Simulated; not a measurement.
# Ag2Be4, r2SCAN: a self-consistent calculation at fixed positions

Program: an electronic-structure code (development build), plane waves with its own PAW datasets. The cell is disordered. It was generated, and needn't be a real material.

## Input

Lengths are in Å, energies in eV and positions fractional. Keys for the starting density, mixing and convergence are left out.

```yaml
crystal:
  lattice:
    - [3.20237, 0.303624, -0.157859]
    - [-0.384021, 5.031604, 0.277235]
    - [0.697829, -0.03252, 3.866883]
  atoms:
    - { symbol: Ag, position: [0.581056, 0.334076, 0.699306] }
    - { symbol: Ag, position: [0.148932, 0.157149, 0.246361] }
    - { symbol: Be, position: [0.947928, 0.742795, 0.435359] }
    - { symbol: Be, position: [0.485925, 0.586779, 0.226753] }
    - { symbol: Be, position: [0.033541, 0.587976, 0.936489] }
    - { symbol: Be, position: [0.271456, 0.928698, 0.750505] }
kpoints:
  mp_grid: { grid: [6, 4, 5], shift: [0.0, 0.5, 0.5] }
magnetization:
  spin_polarized: false
scf:
  occupations: { method: fermi_dirac, width: 0.1147 }
  lower_state_search: "off"
hamiltonian:
  pseudopotentials: { kind: paw }
  xc: r2scan
basis:
  ecutwfc: 500
```

## Result

- Free energy: -15576.9836 eV per cell, -2596.1639 eV per atom (its zero depends on the PAW datasets)
- Energy extrapolated to zero smearing: -15576.9515 eV per cell
- Valence electrons: 46
- k-points at the start of the run: 60
- Spin: not polarised

Electrons near each atom are the smooth valence density's integral over a sphere (radii in Å: Ag 1.40, Be 1.31). The spheres may overlap, only waves up to 11 Å⁻¹ are summed, and the values aren't ionic charges.

| Atom | Electrons |
|---|---|
| Ag 1 | 18.61 |
| Ag 2 | 18.51 |
| Be 3 | 2.48 |
| Be 4 | 2.51 |
| Be 5 | 2.66 |
| Be 6 | 2.25 |

Long-wave Fourier components of the smooth valence density, as its integral over the cell times exp(-iG·r), in electrons:

| h k l | d, Å | Re | Im |
|---|---|---|---|
| 0 1 0 | 5.051 | -0.41 | -24.2 |
| 0 0 1 | 3.896 | -4.09 | -0.79 |
| 1 0 0 | 3.194 | -3.00 | -4.89 |
| 0 1 1 | 3.131 | 1.60 | -9.39 |
| 0 1 -1 | 3.040 | 1.56 | 15.2 |
| 1 1 0 | 2.714 | 6.04 | -4.77 |
| 1 -1 0 | 2.686 | 11.6 | -11.7 |
| 1 0 1 | 2.640 | -10.7 | -17.9 |
| 0 2 0 | 2.525 | -9.51 | -1.06 |
| 1 1 1 | 2.369 | -17.4 | 9.91 |
| 1 0 -1 | 2.329 | 15.3 | 12.3 |
| 1 -1 1 | 2.311 | 10.1 | -6.78 |
| 0 2 1 | 2.149 | -14.6 | -3.45 |
| 1 -1 -1 | 2.123 | -9.05 | 11.9 |

This state isn't known to be the ground state.
